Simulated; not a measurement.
# O4IPrBi2, PBE: a self-consistent calculation at fixed positions

Program: an electronic-structure code (development build), plane waves with its own PAW datasets. The cell is disordered. It was generated, and needn't be a real material.

## Input

Lengths are in Å, energies in eV and positions fractional. Keys for the starting density, mixing and convergence are left out.

```yaml
crystal:
  lattice:
    - [5.004132, -1.010565, -0.24605]
    - [-0.064421, 5.967481, -1.048708]
    - [0.040012, -0.580648, 5.80167]
  atoms:
    - { symbol: O, position: [0.309844, 0.281696, 0.212811] }
    - { symbol: O, position: [0.804795, 0.064857, 0.281631] }
    - { symbol: O, position: [0.074763, 0.176173, 0.547292] }
    - { symbol: O, position: [0.625677, 0.740747, 0.258619] }
    - { symbol: I, position: [0.495831, 0.039306, 0.57504] }
    - { symbol: Pr, position: [0.964411, 0.842991, 0.831421] }
    - { symbol: Bi, position: [0.380556, 0.478387, 0.876016] }
    - { symbol: Bi, position: [0.881126, 0.423061, 0.147172] }
kpoints:
  mp_grid: { grid: [4, 3, 3], shift: [0.0, 0.0, 0.5] }
magnetization:
  spin_polarized: false
scf:
  occupations: { method: fermi_dirac }
  lower_state_search: "off"
hamiltonian:
  pseudopotentials: { kind: paw }
  xc: pbe
basis:
  ecutwfc: 420
```

## Result

- Free energy: -41499.6840 eV per cell, -5187.4605 eV per atom (its zero depends on the PAW datasets)
- Energy extrapolated to zero smearing: -41499.3752 eV per cell
- Valence electrons: 84
- k-points at the start of the run: 19
- Spin: not polarised

Electrons near each atom are the smooth valence density's integral over a sphere (radii in Å: O 0.95, I 1.40, Pr 1.40, Bi 1.40). The spheres may overlap, only waves up to 11 Å⁻¹ are summed, and the values aren't ionic charges.

| Atom | Electrons |
|---|---|
| O 1 | 5.36 |
| O 2 | 5.37 |
| O 3 | 5.37 |
| O 4 | 5.43 |
| I 5 | 15.01 |
| Pr 6 | 10.30 |
| Bi 7 | 12.79 |
| Bi 8 | 12.68 |

Long-wave Fourier components of the smooth valence density, as the integral over the cell of the density times exp(-iG·r), in electrons:

| h k l | d, Å | Re | Im |
|---|---|---|---|
| 0 1 0 | 5.703 | 2.70 | -9.83 |
| 0 0 1 | 5.596 | 2.50 | -1.00 |
| 1 0 0 | 4.995 | -4.05 | 2.93 |
| 0 1 -1 | 4.707 | -18.0 | -1.73 |
| 1 -1 0 | 4.224 | 4.95 | 5.06 |
| 1 0 -1 | 3.882 | -4.23 | 5.34 |
| 1 -1 1 | 3.625 | 15.7 | 3.51 |
| 1 0 1 | 3.588 | 20.5 | -4.27 |
| 0 1 1 | 3.530 | -29.1 | 11.0 |
| 1 1 0 | 3.418 | -9.83 | 4.80 |
| 1 1 -1 | 3.256 | 24.5 | -1.87 |
| 1 -1 -1 | 3.164 | 2.90 | -4.97 |
| 0 2 -1 | 2.889 | 0.00 | 7.48 |
| 0 2 0 | 2.852 | 10.0 | 2.98 |

This state isn't known to be the ground state. Spin polarisation was switched off, and a magnetic state may lie much lower.
